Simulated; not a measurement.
# Ca3H8, PBE: a self-consistent calculation at fixed positions

Program: an electronic-structure code (development build), plane waves with its own PAW datasets. The cell is a crystal's, with a point defect. It was generated, and needn't be a real material.

## Input

Lengths are in Å, energies in eV and positions fractional. Keys for the starting density, mixing and convergence are left out.

```yaml
crystal:
  lattice:
    - [5.958173, -0.023961, 0.0298]
    - [-0.014459, 3.580424, -0.012452]
    - [0.034113, -0.023621, 6.78598]
  atoms:
    - { symbol: Ca, position: [0.244259, 0.806743, 0.865498] }
    - { symbol: Ca, position: [0.769993, 0.252437, 0.150505] }
    - { symbol: Ca, position: [0.73589, 0.772449, 0.597695] }
    - { symbol: H, position: [0.131031, 0.240527, 0.090646] }
    - { symbol: H, position: [0.353028, 0.797289, 0.573264] }
    - { symbol: H, position: [0.584939, 0.21254, 0.452932] }
    - { symbol: H, position: [0.859008, 0.74293, 0.933645] }
    - { symbol: H, position: [0.035213, 0.241207, 0.671987] }
    - { symbol: H, position: [0.478765, 0.711629, 0.181975] }
    - { symbol: H, position: [0.561505, 0.19845, 0.830353] }
    - { symbol: H, position: [0.952157, 0.734922, 0.34072] }
kpoints:
  mp_grid: { grid: [3, 5, 3], shift: [0.5, 0.5, 0.0] }
magnetization:
  spin_polarized: false
scf:
  occupations: { method: fermi_dirac }
  lower_state_search: "off"
hamiltonian:
  pseudopotentials: { kind: paw }
  xc: pbe
basis:
  ecutwfc: 420
```

## Result

- Free energy: -5576.5911 eV per cell, -506.9628 eV per atom (its zero depends on the PAW datasets)
- Energy extrapolated to zero smearing: -5576.5060 eV per cell
- Valence electrons: 38
- k-points at the start of the run: 23
- Spin: not polarised

Electrons near each atom are the smooth valence density's integral over a sphere (radii in Å: Ca 1.40, H 0.66). The spheres may overlap, only waves up to 11 Å⁻¹ are summed, and the values aren't ionic charges.

| Atom | Electrons |
|---|---|
| Ca 1 | 8.43 |
| Ca 2 | 8.43 |
| Ca 3 | 8.49 |
| H 4 | 0.60 |
| H 5 | 0.56 |
| H 6 | 0.61 |
| H 7 | 0.62 |
| H 8 | 0.58 |
| H 9 | 0.55 |
| H 10 | 0.61 |
| H 11 | 0.60 |

Long-wave Fourier components of the smooth valence density, as its integral over the cell times exp(-iG·r), in electrons:

| h k l | d, Å | Re | Im |
|---|---|---|---|
| 0 0 1 | 6.786 | 3.45 | 4.34 |
| 1 0 0 | 5.958 | 0.51 | 8.19 |
| 1 0 1 | 4.499 | 8.79 | -7.08 |
| 1 0 -1 | 4.455 | -4.96 | -5.17 |
| 0 1 0 | 3.580 | 3.55 | 5.87 |
| 0 0 2 | 3.393 | -0.28 | -5.60 |
| 0 1 -1 | 3.176 | 11.2 | -7.10 |
| 0 1 1 | 3.158 | -10.4 | -1.86 |
| 1 -1 0 | 3.080 | -5.46 | -0.47 |
| 1 1 0 | 3.058 | 4.68 | -2.19 |
| 2 0 0 | 2.979 | -14.1 | -0.19 |
| 1 0 2 | 2.961 | 13.2 | 0.77 |
| 1 0 -2 | 2.936 | -14.1 | 0.86 |
| 1 -1 1 | 2.816 | -7.64 | 1.19 |

This state isn't known to be the ground state.
